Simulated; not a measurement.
# Li4Cu2O4, r2SCAN +U: a self-consistent calculation at fixed positions

Program: an electronic-structure code (development build), plane waves with its own PAW datasets. The cell is a known structure type with other elements put in, at an estimated volume. It was generated, and needn't be a real material.

## Input

Lengths are in Å, energies in eV and positions fractional. Keys for the starting density, mixing and convergence are left out.

```yaml
crystal:
  lattice:
    - [0.0, 5.59488214, 0.0]
    - [3.230209, 0.0, 0.0]
    - [0.0, 0.0, 5.36143809]
  atoms:
    - { symbol: Li, position: [0.16665, 0.50005, 0.391] }
    - { symbol: Li, position: [0.66665, 5.0e-05, 0.391] }
    - { symbol: Li, position: [0.33335, 0.99995, 0.609] }
    - { symbol: Li, position: [0.83335, 0.49995, 0.609] }
    - { symbol: Cu, position: [0.0, 0.0, 0.0] }
    - { symbol: Cu, position: [0.5, 0.5, 0.0] }
    - { symbol: O, position: [0.33335, 0.99995, 0.249] }
    - { symbol: O, position: [0.83335, 0.49995, 0.249] }
    - { symbol: O, position: [0.16665, 0.50005, 0.751] }
    - { symbol: O, position: [0.66665, 5.0e-05, 0.751] }
kpoints:
  mp_grid: { grid: [3, 6, 4], shift: [0.0, 0.0, 0.0] }
magnetization:
  spin_polarized: true
scf:
  occupations: { method: fermi_dirac, width: 0.0746 }
hamiltonian:
  pseudopotentials: { kind: paw }
  xc: r2scan
  hubbard:
    projectors: all-electron-ortho-atomic
    sites: [{ species: Cu, l: d, u_eff: 3.84 }]
basis:
  ecutwfc: 500
```

## Result

- Free energy: -16358.4541 eV per cell, -1635.8454 eV per atom (its zero depends on the PAW datasets)
- Energy extrapolated to zero smearing: -16358.4539 eV per cell
- Valence electrons: 74
- k-points at the start of the run: 38 (the crystal's symmetry wasn't imposed)
- Spin: collinear
- Total spin moment of the cell: about 2.0 μB

Electrons near each atom are the smooth valence density's integral over a sphere (radii in Å: Li 1.40, Cu 1.40, O 0.95). The spheres may overlap, only waves up to 11 Å⁻¹ are summed, and the values aren't ionic charges. The spin moments are the program's own, from other spheres that don't overlap.

| Atom | Electrons | Spin moment, μB |
|---|---|---|
| Li 1 | 3.74 | 0.00 |
| Li 2 | 3.74 | 0.00 |
| Li 3 | 3.74 | 0.00 |
| Li 4 | 3.74 | 0.00 |
| Cu 5 | 18.07 | 0.72 |
| Cu 6 | 18.07 | 0.72 |
| O 7 | 5.64 | 0.13 |
| O 8 | 5.64 | 0.13 |
| O 9 | 5.64 | 0.13 |
| O 10 | 5.64 | 0.13 |

Long-wave Fourier components of the smooth valence density, as the integral over the cell of the density times exp(-iG·r), in electrons:

| h k l | d, Å | Re | Im |
|---|---|---|---|
| 0 0 1 | 5.361 | 26.9 | 0.00 |
| 1 1 0 | 2.797 | 15.6 | 0.00 |
| 1 -1 0 | 2.797 | 15.6 | 0.00 |
| 2 0 0 | 2.797 | 15.6 | 0.00 |
| 0 1 1 | 2.767 | 0.05 | 0.00 |
| 0 1 -1 | 2.767 | -0.05 | 0.00 |
| 0 0 2 | 2.681 | 11.9 | 0.00 |
| 1 1 1 | 2.480 | 19.1 | 0.00 |
| 1 1 -1 | 2.480 | 38.7 | 0.00 |
| 1 -1 1 | 2.480 | 19.1 | 0.00 |
| 1 -1 -1 | 2.480 | 38.7 | 0.00 |
| 2 0 1 | 2.480 | 38.6 | 0.00 |
| 2 0 -1 | 2.480 | 19.1 | 0.00 |
| 2 1 0 | 2.115 | -0.10 | 0.00 |

This state isn't known to be the ground state.
